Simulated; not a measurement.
# O2Be2As2, PBE: a self-consistent calculation at fixed positions

Program: an electronic-structure code (development build), plane waves with its own PAW datasets. The cell is a known structure type with other elements put in, at an estimated volume. It was generated, and needn't be a real material.

## Input

Lengths are in Å, energies in eV and positions fractional. Keys for the starting density, mixing and convergence are left out.

```yaml
crystal:
  lattice:
    - [3.4503, 0.0, 0.0]
    - [-1.72515, 2.98805, 0.0]
    - [0.0, 0.0, 8.082011]
  atoms:
    - { symbol: O, position: [0.0, 0.0, 0.0] }
    - { symbol: O, position: [0.0, 0.0, 0.5] }
    - { symbol: Be, position: [0.3333, 0.6667, 0.75] }
    - { symbol: Be, position: [0.6666, 0.3333, 0.25] }
    - { symbol: As, position: [0.3333, 0.6667, 0.25] }
    - { symbol: As, position: [0.6666, 0.3333, 0.75] }
kpoints:
  mp_grid: { grid: [6, 6, 3], shift: [0.0, 0.0, 0.0] }
magnetization:
  spin_polarized: false
scf:
  occupations: { method: fermi_dirac }
  lower_state_search: "off"
hamiltonian:
  pseudopotentials: { kind: paw }
  xc: pbe
basis:
  ecutwfc: 420
```

## Result

- Free energy: -11022.9763 eV per cell, -1837.1627 eV per atom (its zero depends on the PAW datasets)
- Energy extrapolated to zero smearing: -11022.9051 eV per cell
- Valence electrons: 46
- k-points at the start of the run: 26
- Spin: not polarised

Electrons near each atom are the smooth valence density's integral over a sphere (radii in Å: O 0.95, Be 1.31, As 1.40). The spheres may overlap, only waves up to 11 Å⁻¹ are summed, and the values aren't ionic charges.

| Atom | Electrons |
|---|---|
| O 1 | 5.27 |
| O 2 | 5.27 |
| Be 3 | 2.70 |
| Be 4 | 2.70 |
| As 5 | 14.19 |
| As 6 | 14.19 |

Long-wave Fourier components of the smooth valence density, as its integral over the cell times exp(-iG·r), in electrons:

| h k l | d, Å | Re | Im |
|---|---|---|---|
| 0 0 2 | 4.041 | -15.4 | 0.00 |
| 0 1 0 | 2.988 | -1.71 | 0.00 |
| 1 0 0 | 2.988 | -1.71 | 0.00 |
| 1 -1 0 | 2.988 | -1.71 | 0.00 |
| 0 1 1 | 2.803 | 15.6 | 0.00 |
| 0 1 -1 | 2.803 | -15.6 | 0.00 |
| 1 0 1 | 2.803 | -15.6 | 0.00 |
| 1 0 -1 | 2.803 | 15.6 | 0.00 |
| 1 -1 1 | 2.803 | 15.6 | 0.00 |
| 1 -1 -1 | 2.803 | -15.6 | 0.00 |
| 0 1 2 | 2.403 | 16.0 | 0.00 |
| 0 1 -2 | 2.403 | 16.0 | 0.00 |
| 1 0 2 | 2.403 | 16.1 | 0.00 |
| 1 0 -2 | 2.403 | 16.1 | 0.00 |

This state isn't known to be the ground state.
